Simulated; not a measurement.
# Al2K2O4, r2SCAN: a self-consistent calculation at fixed positions

Program: an electronic-structure code (development build), plane waves with its own PAW datasets. The cell is strained, with displaced atoms. It was generated, and needn't be a real material.

## Input

Lengths are in Å, energies in eV and positions fractional. Keys for the starting density, mixing and convergence are left out.

```yaml
crystal:
  lattice:
    - [-0.143785, 3.737996, 3.779014]
    - [3.906477, -0.041218, 3.676448]
    - [3.937927, 3.666879, -0.072668]
  atoms:
    - { symbol: Al, position: [0.100441, 0.137583, 0.145743] }
    - { symbol: Al, position: [0.866435, 0.867891, 0.879356] }
    - { symbol: K, position: [0.352451, 0.401707, 0.355851] }
    - { symbol: K, position: [0.615181, 0.61108, 0.625818] }
    - { symbol: O, position: [0.996054, 0.99728, 0.0229] }
    - { symbol: O, position: [0.519291, 0.00715, 0.978564] }
    - { symbol: O, position: [0.012805, 0.9899, 0.527833] }
    - { symbol: O, position: [0.000977, 0.475963, 0.045375] }
kpoints:
  mp_grid: { grid: [4, 4, 4], shift: [0.5, 0.5, 0.5] }
magnetization:
  spin_polarized: false
scf:
  occupations: { method: fermi_dirac }
  lower_state_search: "off"
hamiltonian:
  pseudopotentials: { kind: paw }
  xc: r2scan
basis:
  ecutwfc: 500
```

## Result

- Free energy: -6449.2294 eV per cell, -806.1537 eV per atom (its zero depends on the PAW datasets)
- Energy extrapolated to zero smearing: -6449.2294 eV per cell
- Valence electrons: 48
- k-points at the start of the run: 32
- Spin: not polarised

Electrons near each atom are the smooth valence density's integral over a sphere (radii in Å: Al 1.40, K 1.40, O 0.95). The spheres may overlap, only waves up to 11 Å⁻¹ are summed, and the values aren't ionic charges.

| Atom | Electrons |
|---|---|
| Al 1 | 6.28 |
| Al 2 | 6.20 |
| K 3 | 7.84 |
| K 4 | 7.83 |
| O 5 | 5.95 |
| O 6 | 5.89 |
| O 7 | 5.98 |
| O 8 | 6.02 |

Long-wave Fourier components of the smooth valence density, as the integral over the cell of the density times exp(-iG·r), in electrons:

| h k l | d, Å | Re | Im |
|---|---|---|---|
| 1 0 0 | 4.531 | 4.12 | -0.38 |
| 0 0 1 | 4.422 | 3.86 | -1.28 |
| 0 1 0 | 4.377 | 2.44 | -0.25 |
| 1 1 1 | 4.317 | -3.78 | 2.48 |
| 0 1 1 | 3.990 | 0.63 | 1.17 |
| 1 1 0 | 3.761 | 1.17 | 0.31 |
| 1 0 1 | 3.722 | -1.26 | -1.08 |
| 1 0 -1 | 2.800 | 9.95 | 3.26 |
| 1 -1 0 | 2.762 | 9.64 | 1.87 |
| 1 1 2 | 2.683 | -9.35 | -2.86 |
| 1 2 1 | 2.677 | -9.24 | -0.14 |
| 2 1 1 | 2.655 | -9.06 | -1.27 |
| 0 1 -1 | 2.636 | 9.39 | -3.76 |
| 1 -1 -1 | 2.430 | -14.0 | 0.38 |

This state isn't known to be the ground state.
